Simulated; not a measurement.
# Sr2Ni2O4, r2SCAN +U: a self-consistent calculation at fixed positions

Program: an electronic-structure code (development build), plane waves with its own PAW datasets. The cell is strained, with displaced atoms. It was generated, and needn't be a real material.

## Input

Lengths are in Å, energies in eV and positions fractional. Keys for the starting density, mixing and convergence are left out.

```yaml
crystal:
  lattice:
    - [3.618173, 0.006664, -0.071299]
    - [1.793862, -8.402784, -0.059624]
    - [0.077949, -0.011473, -3.947798]
  atoms:
    - { symbol: Sr, position: [0.338254, 0.331621, 0.75824] }
    - { symbol: Sr, position: [0.676307, 0.659359, 0.237018] }
    - { symbol: Ni, position: [0.06985, 0.879954, 0.786448], spin: 2.0 }
    - { symbol: Ni, position: [0.931059, 0.109095, 0.238393], spin: 2.0 }
    - { symbol: O, position: [0.951631, 0.111576, 0.748909] }
    - { symbol: O, position: [0.079421, 0.888843, 0.248116] }
    - { symbol: O, position: [0.172733, 0.631022, 0.743882] }
    - { symbol: O, position: [0.828089, 0.374841, 0.27137] }
kpoints:
  mp_grid: { grid: [5, 2, 5], shift: [0.5, 0.5, 0.0] }
magnetization:
  spin_polarized: true
scf:
  occupations: { method: fermi_dirac }
hamiltonian:
  pseudopotentials: { kind: paw }
  xc: r2scan
  hubbard:
    projectors: all-electron-ortho-atomic
    sites: [{ species: Ni, l: d, u_eff: 6.43 }]
basis:
  ecutwfc: 500
```

## Result

- Free energy: -21077.2893 eV per cell, -2634.6612 eV per atom (its zero depends on the PAW datasets)
- Energy extrapolated to zero smearing: -21077.2893 eV per cell
- Valence electrons: 80
- k-points at the start of the run: 25
- Spin: collinear
- Total spin moment of the cell: about 4.0 μB

Electrons near each atom are the smooth valence density's integral over a sphere (radii in Å: Sr 1.40, Ni 1.38, O 0.95). The spheres may overlap, only waves up to 11 Å⁻¹ are summed, and the values aren't ionic charges. The spin moments are the program's own, from other spheres that don't overlap.

| Atom | Electrons | Spin moment, μB |
|---|---|---|
| Sr 1 | 8.09 | 0.00 |
| Sr 2 | 8.11 | 0.00 |
| Ni 3 | 17.75 | 1.67 |
| Ni 4 | 17.72 | 1.68 |
| O 5 | 5.76 | 0.10 |
| O 6 | 5.80 | 0.11 |
| O 7 | 5.64 | 0.07 |
| O 8 | 5.62 | 0.07 |

Long-wave Fourier components of the smooth valence density, as its integral over the cell times exp(-iG·r), in electrons:

| h k l | d, Å | Re | Im |
|---|---|---|---|
| 0 1 0 | 8.406 | 17.4 | 0.77 |
| 0 2 0 | 4.203 | -0.66 | -0.05 |
| 0 0 1 | 3.945 | 4.38 | -0.29 |
| 0 1 1 | 3.580 | -6.35 | 1.58 |
| 0 1 -1 | 3.564 | 13.2 | 2.63 |
| 1 0 0 | 3.538 | 34.5 | -0.73 |
| 1 1 0 | 3.532 | 34.7 | -0.06 |
| 1 -1 0 | 3.044 | 15.5 | -1.65 |
| 1 2 0 | 3.033 | 20.5 | 0.88 |
| 0 2 1 | 2.885 | -15.6 | -1.05 |
| 0 2 -1 | 2.868 | 15.8 | 4.17 |
| 0 3 0 | 2.802 | -3.58 | -1.12 |
| 1 1 1 | 2.685 | -16.4 | 0.52 |
| 1 0 1 | 2.684 | 24.7 | -1.42 |

This state isn't known to be the ground state.
